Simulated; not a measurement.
# Pb2Cs2Se4Br2, r2SCAN: a self-consistent calculation at fixed positions

Program: an electronic-structure code (development build), plane waves with its own PAW datasets. The cell is a known structure type with other elements put in, at an estimated volume. It was generated, and needn't be a real material.

## Input

Lengths are in Å, energies in eV and positions fractional. Keys for the starting density, mixing and convergence are left out.

```yaml
crystal:
  lattice:
    - [5.42882, 0.0, 0.0]
    - [0.0, 14.651585, 0.0]
    - [-0.196538, 0.0, 4.932091]
  atoms:
    - { symbol: Pb, position: [0.0, 0.0, 0.5] }
    - { symbol: Pb, position: [0.0, 0.5, 0.5] }
    - { symbol: Cs, position: [0.35556, 0.25, 0.48626] }
    - { symbol: Cs, position: [0.64444, 0.75, 0.51374] }
    - { symbol: Se, position: [0.99848, 0.14368, 0.00569] }
    - { symbol: Se, position: [0.00152, 0.64368, 0.99431] }
    - { symbol: Se, position: [0.00152, 0.85632, 0.99431] }
    - { symbol: Se, position: [0.99848, 0.35632, 0.00569] }
    - { symbol: Br, position: [0.5, 0.0, 0.5] }
    - { symbol: Br, position: [0.5, 0.5, 0.5] }
kpoints:
  mp_grid: { grid: [4, 2, 4], shift: [0.5, 0.5, 0.0] }
magnetization:
  spin_polarized: false
scf:
  occupations: { method: fermi_dirac }
  lower_state_search: "off"
hamiltonian:
  pseudopotentials: { kind: paw }
  xc: r2scan
basis:
  ecutwfc: 500
```

## Result

- Free energy: -62717.4465 eV per cell, -6271.7446 eV per atom (its zero depends on the PAW datasets)
- Energy extrapolated to zero smearing: -62717.3672 eV per cell
- Valence electrons: 124
- k-points at the start of the run: 8
- Spin: not polarised

Electrons near each atom are the smooth valence density's integral over a sphere (radii in Å: Pb 1.40, Cs 1.40, Se 1.40, Br 1.40). The spheres may overlap, only waves up to 11 Å⁻¹ are summed, and the values aren't ionic charges.

| Atom | Electrons |
|---|---|
| Pb 1 | 11.85 |
| Pb 2 | 11.85 |
| Cs 3 | 6.70 |
| Cs 4 | 6.70 |
| Se 5 | 14.75 |
| Se 6 | 14.75 |
| Se 7 | 14.75 |
| Se 8 | 14.75 |
| Br 9 | 6.17 |
| Br 10 | 6.17 |

Long-wave Fourier components of the smooth valence density, as its integral over the cell times exp(-iG·r), in electrons:

| h k l | d, Å | Re | Im |
|---|---|---|---|
| 0 2 0 | 7.326 | 8.31 | 0.00 |
| 1 0 0 | 5.425 | 59.7 | 0.00 |
| 1 1 0 | 5.087 | -8.84 | 0.00 |
| 1 -1 0 | 5.087 | 8.84 | 0.00 |
| 0 0 1 | 4.932 | 12.2 | 0.00 |
| 0 1 1 | 4.674 | -2.45 | 0.00 |
| 0 1 -1 | 4.674 | 2.45 | 0.00 |
| 1 2 0 | 4.359 | 4.47 | 0.00 |
| 1 -2 0 | 4.359 | 4.47 | 0.00 |
| 0 2 1 | 4.091 | -30.3 | 0.00 |
| 0 2 -1 | 4.091 | -30.3 | 0.00 |
| 1 0 -1 | 3.724 | 44.7 | 0.00 |
| 0 4 0 | 3.663 | -10.1 | 0.00 |
| 1 3 0 | 3.630 | 6.75 | 0.00 |

This state isn't known to be the ground state.
